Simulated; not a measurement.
# Zn2As2Yb, PBE: a self-consistent calculation at fixed positions

Program: an electronic-structure code (development build), plane waves with its own PAW datasets. The cell is a known structure type with other elements put in, at an estimated volume. It was generated, and needn't be a real material.

## Input

Lengths are in Å, energies in eV and positions fractional. Keys for the starting density, mixing and convergence are left out.

```yaml
crystal:
  lattice:
    - [2.068367, 3.582514, 0.0]
    - [-2.068367, 3.582514, 0.0]
    - [0.0, 0.0, 6.914036]
  atoms:
    - { symbol: Zn, position: [0.3333, 0.3334, 0.634] }
    - { symbol: Zn, position: [0.6667, 0.6666, 0.366] }
    - { symbol: As, position: [0.3333, 0.3334, 0.2589] }
    - { symbol: As, position: [0.6667, 0.6666, 0.7411] }
    - { symbol: Yb, position: [0.0, 0.0, 0.0] }
kpoints:
  mp_grid: { grid: [5, 5, 3], shift: [0.0, 0.0, 0.5] }
magnetization:
  spin_polarized: false
scf:
  occupations: { method: fermi_dirac }
  lower_state_search: "off"
hamiltonian:
  pseudopotentials: { kind: paw }
  xc: pbe
basis:
  ecutwfc: 420
```

## Result

- Free energy: -30148.4989 eV per cell, -6029.6998 eV per atom (its zero depends on the PAW datasets)
- Energy extrapolated to zero smearing: -30148.4527 eV per cell
- Valence electrons: 78
- k-points at the start of the run: 24
- Spin: not polarised

Electrons near each atom are the smooth valence density's integral over a sphere (radii in Å: Zn 1.40, As 1.40, Yb 1.40). The spheres may overlap, only waves up to 11 Å⁻¹ are summed, and the values aren't ionic charges.

| Atom | Electrons |
|---|---|
| Zn 1 | 11.35 |
| Zn 2 | 11.35 |
| As 3 | 14.32 |
| As 4 | 14.32 |
| Yb 5 | 22.06 |

Long-wave Fourier components of the smooth valence density, as its integral over the cell times exp(-iG·r), in electrons:

| h k l | d, Å | Re | Im |
|---|---|---|---|
| 0 0 1 | 6.914 | 5.68 | 0.00 |
| 0 1 0 | 3.583 | -2.39 | 0.00 |
| 1 0 0 | 3.583 | -2.36 | 0.00 |
| 1 1 0 | 3.583 | -2.36 | 0.00 |
| 0 0 2 | 3.457 | -6.20 | 0.00 |
| 0 1 1 | 3.181 | 16.4 | 0.00 |
| 0 1 -1 | 3.181 | 30.3 | 0.00 |
| 1 0 1 | 3.181 | 16.4 | 0.00 |
| 1 0 -1 | 3.181 | 30.3 | 0.00 |
| 1 1 1 | 3.181 | 30.3 | 0.00 |
| 1 1 -1 | 3.181 | 16.4 | 0.00 |
| 0 1 2 | 2.488 | 12.9 | 0.00 |
| 0 1 -2 | 2.488 | 35.4 | 0.00 |
| 1 0 2 | 2.488 | 12.9 | 0.00 |

This state isn't known to be the ground state.
